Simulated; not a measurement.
# ZnBi2Mg2, a composed functional: a self-consistent calculation at fixed positions

Program: an electronic-structure code (development build), plane waves with its own PAW datasets. The cell is a known structure type with other elements put in, at an estimated volume. It was generated, and needn't be a real material.

## Input

Lengths are in Å, energies in eV and positions fractional. Keys for the starting density, mixing and convergence are left out.

```yaml
crystal:
  lattice:
    - [4.5606, 0.0, 0.0]
    - [-2.2803, 3.949599, 0.0]
    - [0.0, 0.0, 7.48997]
  atoms:
    - { symbol: Zn, position: [0.0, 0.0, 0.0] }
    - { symbol: Bi, position: [0.6667, 0.3333, 0.24992] }
    - { symbol: Bi, position: [0.3333, 0.6667, 0.75008] }
    - { symbol: Mg, position: [0.6667, 0.3333, 0.6276] }
    - { symbol: Mg, position: [0.3333, 0.6667, 0.3724] }
kpoints:
  mp_grid: { grid: [5, 5, 3], shift: [0.0, 0.0, 0.5] }
magnetization:
  spin_polarized: false
scf:
  occupations: { method: fermi_dirac }
  lower_state_search: "off"
hamiltonian:
  pseudopotentials: { kind: paw }
  xc: { exchange: pbe, correlation: pbe }
basis:
  ecutwfc: 420
```

## Result

- Free energy: -31959.2086 eV per cell, -6391.8417 eV per atom (its zero depends on the PAW datasets)
- Energy extrapolated to zero smearing: -31959.1731 eV per cell
- Valence electrons: 62
- k-points at the start of the run: 24
- Spin: not polarised

Electrons near each atom are the smooth valence density's integral over a sphere (radii in Å: Zn 1.40, Bi 1.40, Mg 1.40). The spheres may overlap, only waves up to 11 Å⁻¹ are summed, and the values aren't ionic charges.

| Atom | Electrons |
|---|---|
| Zn 1 | 10.81 |
| Bi 2 | 13.03 |
| Bi 3 | 13.03 |
| Mg 4 | 9.05 |
| Mg 5 | 9.05 |

Long-wave Fourier components of the smooth valence density, as its integral over the cell times exp(-iG·r), in electrons:

| h k l | d, Å | Re | Im |
|---|---|---|---|
| 0 0 1 | 7.490 | -1.65 | 0.00 |
| 0 1 0 | 3.950 | -8.50 | 0.00 |
| 1 0 0 | 3.950 | -8.50 | 0.00 |
| 1 -1 0 | 3.950 | -8.52 | 0.00 |
| 0 0 2 | 3.745 | -10.7 | 0.00 |
| 0 1 1 | 3.494 | 7.72 | 0.00 |
| 0 1 -1 | 3.494 | 20.9 | 0.00 |
| 1 0 1 | 3.494 | 20.9 | 0.00 |
| 1 0 -1 | 3.494 | 7.72 | 0.00 |
| 1 -1 1 | 3.494 | 7.73 | 0.00 |
| 1 -1 -1 | 3.494 | 20.9 | 0.00 |
| 0 1 2 | 2.718 | 3.45 | 0.00 |
| 0 1 -2 | 2.718 | 26.8 | 0.00 |
| 1 0 2 | 2.718 | 26.8 | 0.00 |

This state isn't known to be the ground state.
